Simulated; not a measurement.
# I2Cd4As6, PBE: a self-consistent calculation at fixed positions

Program: an electronic-structure code (development build), plane waves with its own PAW datasets. The cell matches entry 1001837 of the Crystallography Open Database, at 1.017 times its volume per atom.

## Input

Lengths are in Å, energies in eV and positions fractional. Keys for the starting density, mixing and convergence are left out.

```yaml
crystal:
  lattice:
    - [4.241557, 4.823791, 0.0]
    - [4.241557, -4.823791, 0.0]
    - [1.477808, 0.0, -7.858666]
  atoms:
    - { symbol: I, position: [0.61712, 0.87028, 0.9659] }
    - { symbol: I, position: [0.87028, 0.61712, 0.4659] }
    - { symbol: Cd, position: [0.1451, 0.8549, 0.0] }
    - { symbol: Cd, position: [0.8549, 0.1451, 0.5] }
    - { symbol: Cd, position: [0.6339, 0.3475, 0.9193] }
    - { symbol: Cd, position: [0.3475, 0.6339, 0.4193] }
    - { symbol: As, position: [0.1682, 0.0724, 0.6824] }
    - { symbol: As, position: [0.0724, 0.1682, 0.1824] }
    - { symbol: As, position: [0.0323, 0.4513, 0.961] }
    - { symbol: As, position: [0.4513, 0.0323, 0.461] }
    - { symbol: As, position: [0.4162, 0.3224, 0.2427] }
    - { symbol: As, position: [0.3224, 0.4162, 0.7427] }
kpoints:
  mp_grid: { grid: [3, 3, 3], shift: [0.5, 0.5, 0.0] }
magnetization:
  spin_polarized: false
scf:
  occupations: { method: fermi_dirac }
  lower_state_search: "off"
hamiltonian:
  pseudopotentials: { kind: paw }
  xc: pbe
basis:
  ecutwfc: 420
```

## Result

- Free energy: -77182.9695 eV per cell, -6431.9141 eV per atom (its zero depends on the PAW datasets)
- Energy extrapolated to zero smearing: -77182.9685 eV per cell
- Valence electrons: 204
- k-points at the start of the run: 10
- Spin: not polarised

Electrons near each atom are the smooth valence density's integral over a sphere (radii in Å: I 1.40, Cd 1.40, As 1.40). The spheres may overlap, only waves up to 11 Å⁻¹ are summed, and the values aren't ionic charges.

| Atom | Electrons |
|---|---|
| I 1 | 15.09 |
| I 2 | 15.09 |
| Cd 3 | 18.71 |
| Cd 4 | 18.71 |
| Cd 5 | 18.72 |
| Cd 6 | 18.72 |
| As 7 | 14.10 |
| As 8 | 14.10 |
| As 9 | 14.11 |
| As 10 | 14.11 |
| As 11 | 14.10 |
| As 12 | 14.10 |

Long-wave Fourier components of the smooth valence density, as its integral over the cell times exp(-iG·r), in electrons:

| h k l | d, Å | Re | Im |
|---|---|---|---|
| 0 1 0 | 6.308 | 0.39 | -23.8 |
| 1 0 0 | 6.308 | 0.39 | -23.8 |
| 0 1 1 | 5.294 | -2.04 | -1.02 |
| 1 0 1 | 5.294 | 2.04 | 1.02 |
| 1 -1 0 | 4.824 | 3.15 | 0.00 |
| 0 1 -1 | 4.614 | -8.00 | 2.34 |
| 1 0 -1 | 4.614 | 8.00 | -2.34 |
| 1 1 0 | 4.168 | 14.2 | -0.76 |
| 1 -1 1 | 4.111 | 5.93 | -17.1 |
| 1 -1 -1 | 4.111 | -5.93 | -17.1 |
| 0 0 2 | 3.929 | 51.9 | 28.0 |
| 1 0 2 | 3.567 | -3.14 | 8.18 |
| 0 1 2 | 3.567 | -3.14 | 8.18 |
| 1 1 2 | 3.166 | -8.96 | -4.38 |

This state isn't known to be the ground state.
